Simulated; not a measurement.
# YBaFe2O5, PBE +U: a self-consistent calculation at fixed positions

Program: an electronic-structure code (development build), plane waves with its own PAW datasets. The cell is a slab in vacuum. It was generated, and needn't be a real material.

## Input

Lengths are in Å, energies in eV and positions fractional. Keys for the starting density, mixing and convergence are left out.

```yaml
crystal:
  lattice:
    - [5.433456, 0.0, 0.0]
    - [0.185598, -7.771774, 0.0]
    - [0.0, 0.0, 13.345851]
  atoms:
    - { symbol: "Y", position: [0.357057, 0.505032, 0.158082] }
    - { symbol: Ba, position: [0.432554, 0.993415, 0.162923] }
    - { symbol: Fe, position: [0.888568, 0.258321, 0.173614], spin: 4.0 }
    - { symbol: Fe, position: [0.842342, 0.73748, 0.145699], spin: -4.0 }
    - { symbol: O, position: [0.897543, 0.019506, 0.142179] }
    - { symbol: O, position: [0.631, 0.306154, 0.055071] }
    - { symbol: O, position: [0.601261, 0.678127, 0.062473] }
    - { symbol: O, position: [0.134173, 0.315493, 0.053741] }
    - { symbol: O, position: [0.156001, 0.694965, 0.057329] }
kpoints:
  mp_grid: { grid: [4, 3, 1], shift: [0.5, 0.0, 0.0] }
magnetization:
  spin_polarized: true
scf:
  occupations: { method: fermi_dirac }
hamiltonian:
  pseudopotentials: { kind: paw }
  xc: pbe
  hubbard:
    projectors: all-electron-ortho-atomic
    sites: [{ species: Fe, l: d, u: 3.57, j: 0.95 }]
basis:
  ecutwfc: 420
```

## Result

- Free energy: -21588.0211 eV per cell, -2398.6690 eV per atom (its zero depends on the PAW datasets)
- Energy extrapolated to zero smearing: -21587.9647 eV per cell
- Valence electrons: 83
- k-points at the start of the run: 6
- Spin: collinear
- Total spin moment of the cell: about 2.9 μB

Electrons near each atom are the smooth valence density's integral over a sphere (radii in Å: Y 1.40, Ba 1.40, Fe 1.40, O 0.95). The spheres may overlap, only waves up to 11 Å⁻¹ are summed, and the values aren't ionic charges. The spin moments are the program's own, from other spheres that don't overlap.

| Atom | Electrons | Spin moment, μB |
|---|---|---|
| Y 1 | 8.88 | -0.01 |
| Ba 2 | 7.36 | -0.01 |
| Fe 3 | 15.30 | 3.23 |
| Fe 4 | 15.62 | -2.74 |
| O 5 | 5.57 | 0.15 |
| O 6 | 5.34 | 0.71 |
| O 7 | 5.54 | 0.01 |
| O 8 | 5.36 | 0.66 |
| O 9 | 5.43 | 0.29 |

Long-wave Fourier components of the smooth valence density, as the integral over the cell of the density times exp(-iG·r), in electrons:

| h k l | d, Å | Re | Im |
|---|---|---|---|
| 0 0 1 | 13.346 | 53.6 | -55.5 |
| 0 1 0 | 7.772 | -6.43 | -0.23 |
| 0 1 1 | 6.716 | -7.77 | 3.03 |
| 0 1 -1 | 6.716 | -5.52 | 0.61 |
| 0 0 2 | 6.673 | -2.96 | -61.9 |
| 1 0 0 | 5.432 | 10.4 | 13.8 |
| 0 1 2 | 5.063 | -4.25 | 7.05 |
| 0 1 -2 | 5.063 | -8.96 | 0.48 |
| 1 0 1 | 5.031 | 17.3 | -2.07 |
| 1 0 -1 | 5.031 | -6.76 | 16.2 |
| 1 1 0 | 4.503 | 2.64 | 0.89 |
| 0 0 3 | 4.449 | -33.6 | -26.0 |
| 1 -1 0 | 4.403 | 3.79 | 10.2 |
| 1 1 1 | 4.267 | 1.24 | 0.17 |

This state isn't known to be the ground state.
